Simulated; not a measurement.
# SCe, PBE +U with spin-orbit coupling: a self-consistent calculation at fixed positions

Program: an electronic-structure code (development build), plane waves with its own PAW datasets. The cell is a known structure type with other elements put in, then strained and with its atoms displaced. It was generated, and needn't be a real material.

## Input

Lengths are in Å, energies in eV and positions fractional. Keys for the starting density, mixing and convergence are left out.

```yaml
crystal:
  lattice:
    - [-0.023399, 3.007771, 3.003009]
    - [3.000535, -0.019738, 2.999348]
    - [2.961068, 2.964643, 0.019729]
  atoms:
    - { symbol: S, position: [0.543468, 0.500016, 0.522237] }
    - { symbol: Ce, position: [0.030042, 0.873233, 0.159696], spin: 1, spin_axis: [-0.42434, -0.64941, 0.63103] }
kpoints:
  mp_grid: { grid: [5, 5, 5], shift: [0.0, 0.0, 0.0] }
magnetization:
  noncollinear: true
  spin_orbit: true
scf:
  occupations: { method: fermi_dirac }
hamiltonian:
  pseudopotentials: { kind: paw_fr }
  xc: pbe
  hubbard:
    projectors: all-electron-ortho-atomic
    sites: [{ species: Ce, l: f, u_eff: 4.06 }]
basis:
  ecutwfc: 420
```

## Result

- Free energy: -7486.3324 eV per cell, -3743.1662 eV per atom (its zero depends on the PAW datasets)
- Energy extrapolated to zero smearing: -7486.3123 eV per cell
- Valence electrons: 18
- k-points at the start of the run: 125
- Spin: spinor wavefunctions
- Total spin moment of the cell: about (-0.3, -0.3, 0.1) μB

Electrons near each atom are the smooth valence density's integral over a sphere (radii in Å: S 1.32, Ce 1.40). The spheres may overlap, only waves up to 11 Å⁻¹ are summed, and the values aren't ionic charges. The spin moments are the program's own, under a smooth weight round each atom that overlaps its neighbours', so an atom can show some of a neighbour's spin and they needn't add up to the total.

| Atom | Electrons | Spin moment (x, y, z), μB |
|---|---|---|
| S 1 | 5.46 | 0.00, 0.00, 0.00 |
| Ce 2 | 9.37 | -0.23, -0.23, 0.04 |

Eigenvalues of the Hubbard occupation matrices (spin and orbital together):

- Ce 2 4f: 0.00 0.00 0.01 0.01 0.01 0.01 0.01 0.01 0.01 0.01 0.01 0.02 0.02 0.99

Long-wave Fourier components of the smooth valence density, as its integral over the cell times exp(-iG·r), in electrons:

| h k l | d, Å | Re | Im |
|---|---|---|---|
| 1 0 0 | 3.483 | 2.40 | -0.17 |
| 0 1 0 | 3.478 | 0.66 | 4.14 |
| 1 1 1 | 3.447 | 2.19 | -0.84 |
| 0 0 1 | 3.417 | -0.24 | -4.31 |
| 1 0 1 | 2.995 | 4.14 | -5.33 |
| 0 1 1 | 2.992 | 7.10 | -1.31 |
| 1 1 0 | 2.991 | 6.29 | 1.88 |
| 1 -1 0 | 2.139 | 2.18 | -1.97 |
| 2 1 1 | 2.125 | 2.41 | -1.72 |
| 1 2 1 | 2.121 | 2.78 | 0.34 |
| 1 0 -1 | 2.110 | 2.35 | 1.26 |
| 0 1 -1 | 2.108 | 0.57 | 2.00 |
| 1 1 2 | 2.095 | 1.18 | -2.37 |
| 2 0 1 | 1.819 | -0.10 | -0.67 |

This state isn't known to be the ground state. An open f shell has many self-consistent states, and a run often ends in a higher one.
